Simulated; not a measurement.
# OH, PBE: a self-consistent calculation at fixed positions

Program: an electronic-structure code (development build), plane waves with its own PAW datasets. The system is an isolated atom, molecule or cluster in a periodic box.

## Input

Lengths are in Å, energies in eV and positions fractional. Keys for the starting density, mixing and convergence are left out.

```yaml
crystal:
  lattice:
    - [10.04505, 0.0, 0.0]
    - [0.0, 9.528478, 0.0]
    - [0.0, 0.0, 9.277937]
  atoms:
    - { symbol: O, position: [0.531762611, 0.465965091, 0.514426744], spin: 1.0 }
    - { symbol: H, position: [0.468237389, 0.534034909, 0.485573256] }
kpoints:
  mp_grid: { grid: [1, 1, 1], shift: [0.0, 0.0, 0.0] }
magnetization:
  spin_polarized: true
scf:
  occupations: { method: gaussian, width: 0.0483 }
hamiltonian:
  pseudopotentials: { kind: paw }
  xc: pbe
basis:
  ecutwfc: 420
```

## Result

- Free energy: -580.1885 eV per cell, -290.0942 eV per atom (its zero depends on the PAW datasets)
- Energy extrapolated to zero smearing: -580.1885 eV per cell
- Valence electrons: 7
- k-points at the start of the run: 1
- Spin: collinear
- Total spin moment of the cell: about 1.0 μB

Electrons near each atom are the smooth valence density's integral over a sphere (radii in Å: O 0.95, H 0.66). The spheres may overlap, only waves up to 11 Å⁻¹ are summed, and the values aren't ionic charges. The spin moments are the program's own, from other spheres that don't overlap.

| Atom | Electrons | Spin moment, μB |
|---|---|---|
| O 1 | 5.51 | 0.30 |
| H 2 | 1.10 | 0.00 |

Long-wave Fourier components of the smooth valence density, as its integral over the cell times exp(-iG·r), in electrons:

| h k l | d, Å | Re | Im |
|---|---|---|---|
| 1 0 0 | 10.045 | -6.63 | 1.09 |
| 0 1 0 | 9.528 | -6.59 | -1.16 |
| 0 0 1 | 9.278 | -6.66 | 0.49 |
| 1 1 0 | 6.913 | 6.54 | 0.08 |
| 1 -1 0 | 6.913 | 5.96 | -2.12 |
| 1 0 1 | 6.816 | 6.21 | -1.51 |
| 1 0 -1 | 6.816 | 6.42 | -0.57 |
| 0 1 1 | 6.647 | 6.38 | 0.64 |
| 0 1 -1 | 6.647 | 6.17 | 1.57 |
| 1 1 1 | 5.543 | -6.24 | 0.39 |
| 1 1 -1 | 5.543 | -6.23 | -0.53 |
| 1 -1 1 | 5.543 | -5.48 | 2.44 |
| 1 -1 -1 | 5.543 | -5.88 | 1.59 |
| 2 0 0 | 5.022 | 5.66 | -1.93 |

This state isn't known to be the ground state.
